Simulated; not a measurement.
# Se6Yb2Nd2, RPBE: a self-consistent calculation at fixed positions

Program: an electronic-structure code (development build), plane waves with its own PAW datasets. The cell matches entry 1532902 of the Crystallography Open Database, at 0.988 times its volume per atom.

## Input

Lengths are in Å, energies in eV and positions fractional. Keys for the starting density, mixing and convergence are left out.

```yaml
crystal:
  lattice:
    - [3.98524, 0.0, 0.0]
    - [1.99262, -6.496993, 0.0]
    - [0.0, 0.0, -9.818939]
  atoms:
    - { symbol: Se, position: [0.088, 0.824, 0.75] }
    - { symbol: Se, position: [0.912, 0.176, 0.25] }
    - { symbol: Yb, position: [0.0, 0.0, 0.0] }
    - { symbol: Yb, position: [0.0, 0.0, 0.5] }
    - { symbol: Se, position: [0.35551, 0.28898, 0.9366] }
    - { symbol: Se, position: [0.64449, 0.71102, 0.4366] }
    - { symbol: Se, position: [0.64449, 0.71102, 0.0634] }
    - { symbol: Se, position: [0.35551, 0.28898, 0.5634] }
    - { symbol: Nd, position: [0.74853, 0.50294, 0.75] }
    - { symbol: Nd, position: [0.25147, 0.49706, 0.25] }
kpoints:
  mp_grid: { grid: [5, 3, 2], shift: [0.0, 0.0, 0.5] }
magnetization:
  spin_polarized: false
scf:
  occupations: { method: cold, width: 0.2068 }
  lower_state_search: "off"
hamiltonian:
  pseudopotentials: { kind: paw }
  xc: rpbe
basis:
  ecutwfc: 420
```

## Result

- Free energy: -75159.8543 eV per cell, -7515.9854 eV per atom (its zero depends on the PAW datasets)
- Energy extrapolated to zero smearing: -75159.8646 eV per cell
- Valence electrons: 172
- k-points at the start of the run: 8
- Spin: not polarised

Electrons near each atom are the smooth valence density's integral over a sphere (radii in Å: Se 1.40, Yb 1.40, Nd 1.40). The spheres may overlap, only waves up to 11 Å⁻¹ are summed, and the values aren't ionic charges.

| Atom | Electrons |
|---|---|
| Se 1 | 15.17 |
| Se 2 | 15.17 |
| Yb 3 | 22.11 |
| Yb 4 | 22.11 |
| Se 5 | 15.09 |
| Se 6 | 15.09 |
| Se 7 | 15.09 |
| Se 8 | 15.09 |
| Nd 9 | 11.43 |
| Nd 10 | 11.43 |

Long-wave Fourier components of the smooth valence density, as its integral over the cell times exp(-iG·r), in electrons:

| h k l | d, Å | Re | Im |
|---|---|---|---|
| 0 1 0 | 6.497 | 19.3 | 0.00 |
| 0 1 1 | 5.418 | -4.41 | 0.00 |
| 0 1 -1 | 5.418 | 4.41 | 0.00 |
| 0 0 2 | 4.910 | 31.3 | 0.00 |
| 0 1 2 | 3.917 | 34.6 | 0.00 |
| 0 1 -2 | 3.917 | 34.6 | 0.00 |
| 1 0 0 | 3.810 | 27.3 | 0.00 |
| 1 1 0 | 3.810 | 27.3 | 0.00 |
| 1 0 1 | 3.552 | 11.9 | 0.00 |
| 1 0 -1 | 3.552 | -11.9 | 0.00 |
| 1 1 1 | 3.552 | -11.9 | 0.00 |
| 1 1 -1 | 3.552 | 11.9 | 0.00 |
| 0 2 0 | 3.248 | -5.62 | 0.00 |
| 0 2 1 | 3.084 | -25.4 | 0.00 |

This state isn't known to be the ground state.
